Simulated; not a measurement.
# Tl3Sm3Mg3, r2SCAN: a self-consistent calculation at fixed positions

Program: an electronic-structure code (development build), plane waves with its own PAW datasets. The cell is disordered. It was generated, and needn't be a real material.

## Input

Lengths are in Å, energies in eV and positions fractional. Keys for the starting density, mixing and convergence are left out.

```yaml
crystal:
  lattice:
    - [6.293458, -0.836794, -0.217027]
    - [0.021134, 5.361903, -0.472558]
    - [-1.172171, -1.12136, 7.325314]
  atoms:
    - { symbol: Tl, position: [0.317457, 0.56253, 0.739754] }
    - { symbol: Tl, position: [0.255017, 0.259996, 0.221494] }
    - { symbol: Tl, position: [0.345231, 0.100239, 0.8452] }
    - { symbol: Sm, position: [0.852773, 0.01231, 0.898661] }
    - { symbol: Sm, position: [0.740528, 0.462983, 0.256991] }
    - { symbol: Sm, position: [0.995608, 0.072641, 0.491129] }
    - { symbol: Mg, position: [0.096615, 0.617146, 0.046982] }
    - { symbol: Mg, position: [0.718653, 0.428628, 0.699651] }
    - { symbol: Mg, position: [0.513844, 0.887641, 0.131344] }
kpoints:
  mp_grid: { grid: [3, 4, 3], shift: [0.5, 0.5, 0.0] }
magnetization:
  spin_polarized: false
scf:
  occupations: { method: fermi_dirac, width: 0.0165 }
  lower_state_search: standard
hamiltonian:
  pseudopotentials: { kind: paw }
  xc: r2scan
basis:
  ecutwfc: 500
```

## Result

- Free energy: -64911.9176 eV per cell, -7212.4353 eV per atom (its zero depends on the PAW datasets)
- Energy extrapolated to zero smearing: -64911.9129 eV per cell
- Valence electrons: 117
- k-points at the start of the run: 18
- Spin: not polarised

Electrons near each atom are the smooth valence density's integral over a sphere (radii in Å: Tl 1.40, Sm 1.40, Mg 1.40). The spheres may overlap, only waves up to 11 Å⁻¹ are summed, and the values aren't ionic charges.

| Atom | Electrons |
|---|---|
| Tl 1 | 11.47 |
| Tl 2 | 11.51 |
| Tl 3 | 11.56 |
| Sm 4 | 13.82 |
| Sm 5 | 13.78 |
| Sm 6 | 13.77 |
| Mg 7 | 9.06 |
| Mg 8 | 8.98 |
| Mg 9 | 9.10 |

Long-wave Fourier components of the smooth valence density, as its integral over the cell times exp(-iG·r), in electrons:

| h k l | d, Å | Re | Im |
|---|---|---|---|
| 0 0 1 | 7.137 | 16.7 | 2.48 |
| 1 0 0 | 6.169 | 6.24 | -1.16 |
| 1 0 -1 | 5.228 | -11.9 | -4.11 |
| 0 1 0 | 5.154 | 2.13 | -14.2 |
| 0 1 -1 | 4.821 | 7.31 | 3.44 |
| 1 -1 0 | 4.338 | 8.38 | 0.93 |
| 1 0 1 | 4.256 | -3.82 | -6.49 |
| 1 -1 1 | 3.839 | -19.1 | 3.50 |
| 1 1 -1 | 3.759 | -5.26 | -2.71 |
| 0 1 1 | 3.740 | 3.18 | 13.7 |
| 1 1 0 | 3.659 | 5.47 | -5.82 |
| 1 -1 -1 | 3.587 | -8.09 | 1.32 |
| 0 0 2 | 3.569 | -16.3 | -1.20 |
| 1 0 -2 | 3.407 | 27.0 | -7.42 |

This state isn't known to be the ground state.
